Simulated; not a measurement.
# Sr3P2O8, PBE: a self-consistent calculation at fixed positions

Program: an electronic-structure code (development build), plane waves with its own PAW datasets. The cell is a slab in vacuum. It was generated, and needn't be a real material.

## Input

Lengths are in Å, energies in eV and positions fractional. Keys for the starting density, mixing and convergence are left out.

```yaml
crystal:
  lattice:
    - [5.356668, 0.0, 0.0]
    - [2.7424, -4.670952, 0.0]
    - [0.0, 0.0, 22.13336603]
  atoms:
    - { symbol: Sr, position: [0.718664, 0.709933, 0.61197456] }
    - { symbol: Sr, position: [0.715483, 0.705751, 0.43104448] }
    - { symbol: Sr, position: [0.052858, 0.039662, 0.50037914] }
    - { symbol: P, position: [0.383327, 0.380676, 0.54770008] }
    - { symbol: P, position: [0.376572, 0.368782, 0.38403558] }
    - { symbol: O, position: [0.377758, 0.387568, 0.61596442] }
    - { symbol: O, position: [0.043247, 0.054212, 0.60720578] }
    - { symbol: O, position: [0.072293, 0.527751, 0.52441994] }
    - { symbol: O, position: [0.535938, 0.545965, 0.5254442] }
    - { symbol: O, position: [0.539478, 0.065673, 0.52569828] }
    - { symbol: O, position: [0.687692, 0.213416, 0.4078088] }
    - { symbol: O, position: [0.224994, 0.691116, 0.40899107] }
    - { symbol: O, position: [0.211029, 0.22667, 0.40692269] }
kpoints:
  mp_grid: { grid: [4, 4, 1], shift: [0.5, 0.0, 0.0] }
magnetization:
  spin_polarized: false
scf:
  occupations: { method: cold, width: 0.0541 }
  lower_state_search: "off"
hamiltonian:
  pseudopotentials: { kind: paw }
  xc: pbe
efield:
  axis: 3
  dipole_correction: true
  amplitude: -0.097
basis:
  ecutwfc: 420
```

## Result

- Free energy: -16693.2040 eV per cell, -1284.0926 eV per atom (its zero depends on the PAW datasets)
- Energy extrapolated to zero smearing: -16693.1962 eV per cell
- Valence electrons: 88
- k-points at the start of the run: 8
- Spin: not polarised

Electrons near each atom are the smooth valence density's integral over a sphere (radii in Å: Sr 1.40, P 1.39, O 0.95). The spheres may overlap, only waves up to 11 Å⁻¹ are summed, and the values aren't ionic charges.

| Atom | Electrons |
|---|---|
| Sr 1 | 7.95 |
| Sr 2 | 8.01 |
| Sr 3 | 8.12 |
| P 4 | 9.89 |
| P 5 | 8.14 |
| O 6 | 5.85 |
| O 7 | 5.40 |
| O 8 | 5.93 |
| O 9 | 5.89 |
| O 10 | 5.90 |
| O 11 | 5.85 |
| O 12 | 5.78 |
| O 13 | 5.86 |

Long-wave Fourier components of the smooth valence density, as its integral over the cell times exp(-iG·r), in electrons:

| h k l | d, Å | Re | Im |
|---|---|---|---|
| 0 0 1 | 22.133 | -76.4 | 1.22 |
| 0 0 2 | 11.067 | 47.0 | -1.23 |
| 0 0 3 | 7.378 | -13.2 | -0.02 |
| 0 0 4 | 5.533 | -11.4 | 1.11 |
| 1 1 0 | 4.674 | -0.80 | 6.06 |
| 0 1 0 | 4.671 | -5.53 | -3.66 |
| 1 0 0 | 4.619 | -4.74 | -3.97 |
| 1 1 1 | 4.574 | 2.03 | -5.64 |
| 1 1 -1 | 4.574 | -0.85 | -3.81 |
| 0 1 1 | 4.570 | 2.44 | 2.75 |
| 0 1 -1 | 4.570 | 6.30 | 2.85 |
| 1 0 1 | 4.522 | 1.85 | 3.40 |
| 1 0 -1 | 4.522 | 5.65 | 3.02 |
| 0 0 5 | 4.427 | 19.8 | 0.05 |

This state isn't known to be the ground state.
